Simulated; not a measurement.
# Ti4O6, PBE: a self-consistent calculation at fixed positions

Program: an electronic-structure code (development build), plane waves with its own PAW datasets. The cell is strained, with displaced atoms. It was generated, and needn't be a real material.

## Input

Lengths are in Å, energies in eV and positions fractional. Keys for the starting density, mixing and convergence are left out.

```yaml
crystal:
  lattice:
    - [5.36736445, 0.09371175, -0.02687512]
    - [3.01506333, 4.62955071, 0.02334007]
    - [2.94331964, 1.70591921, 4.19582972]
  atoms:
    - { symbol: Ti, position: [0.10812329, 0.08428229, 0.10358399] }
    - { symbol: Ti, position: [0.39086112, 0.40825832, 0.38145768] }
    - { symbol: Ti, position: [0.92011365, 0.9049825, 0.88505904] }
    - { symbol: Ti, position: [0.58044752, 0.58396671, 0.62379364] }
    - { symbol: O, position: [0.69619239, 0.79565454, 0.23524321] }
    - { symbol: O, position: [0.24931879, 0.69813967, 0.80434723] }
    - { symbol: O, position: [0.82004778, 0.25177564, 0.67516089] }
    - { symbol: O, position: [0.28739706, 0.21254123, 0.75837573] }
    - { symbol: O, position: [0.77030346, 0.30837403, 0.18523053] }
    - { symbol: O, position: [0.18819098, 0.75521317, 0.30491517] }
kpoints:
  mp_grid: { grid: [4, 4, 4], shift: [0.5, 0.5, 0.5] }
magnetization:
  spin_polarized: false
scf:
  occupations: { method: fermi_dirac }
  lower_state_search: "off"
hamiltonian:
  pseudopotentials: { kind: paw }
  xc: pbe
basis:
  ecutwfc: 420
```

## Result

- Free energy: -13382.6561 eV per cell, -1338.2656 eV per atom (its zero depends on the PAW datasets)
- Energy extrapolated to zero smearing: -13382.6158 eV per cell
- Valence electrons: 84
- k-points at the start of the run: 32
- Spin: not polarised

Electrons near each atom are the smooth valence density's integral over a sphere (radii in Å: Ti 1.40, O 0.95). The spheres may overlap, only waves up to 11 Å⁻¹ are summed, and the values aren't ionic charges.

| Atom | Electrons |
|---|---|
| Ti 1 | 16.60 |
| Ti 2 | 14.88 |
| Ti 3 | 16.09 |
| Ti 4 | 15.67 |
| O 5 | 6.15 |
| O 6 | 6.79 |
| O 7 | 6.45 |
| O 8 | 6.35 |
| O 9 | 6.31 |
| O 10 | 6.61 |

Long-wave Fourier components of the smooth valence density, as its integral over the cell times exp(-iG·r), in electrons:

| h k l | d, Å | Re | Im |
|---|---|---|---|
| 1 1 1 | 4.557 | -0.37 | 0.66 |
| 0 1 0 | 4.245 | -0.79 | 0.10 |
| 0 0 1 | 4.197 | 1.39 | 0.55 |
| 1 0 0 | 4.188 | 2.05 | -2.89 |
| 0 1 1 | 3.771 | 19.0 | 0.59 |
| 1 1 0 | 3.738 | 22.3 | -1.10 |
| 1 0 1 | 3.638 | 17.4 | 0.02 |
| 1 2 1 | 2.755 | -28.5 | -1.12 |
| 1 1 2 | 2.689 | -30.2 | -1.10 |
| 2 1 1 | 2.672 | -27.7 | -2.53 |
| 1 0 -1 | 2.564 | 16.0 | -0.29 |
| 1 -1 0 | 2.553 | 17.6 | 0.16 |
| 0 1 -1 | 2.546 | 16.7 | 1.15 |
| 1 2 2 | 2.357 | -2.46 | 0.50 |

This state isn't known to be the ground state.
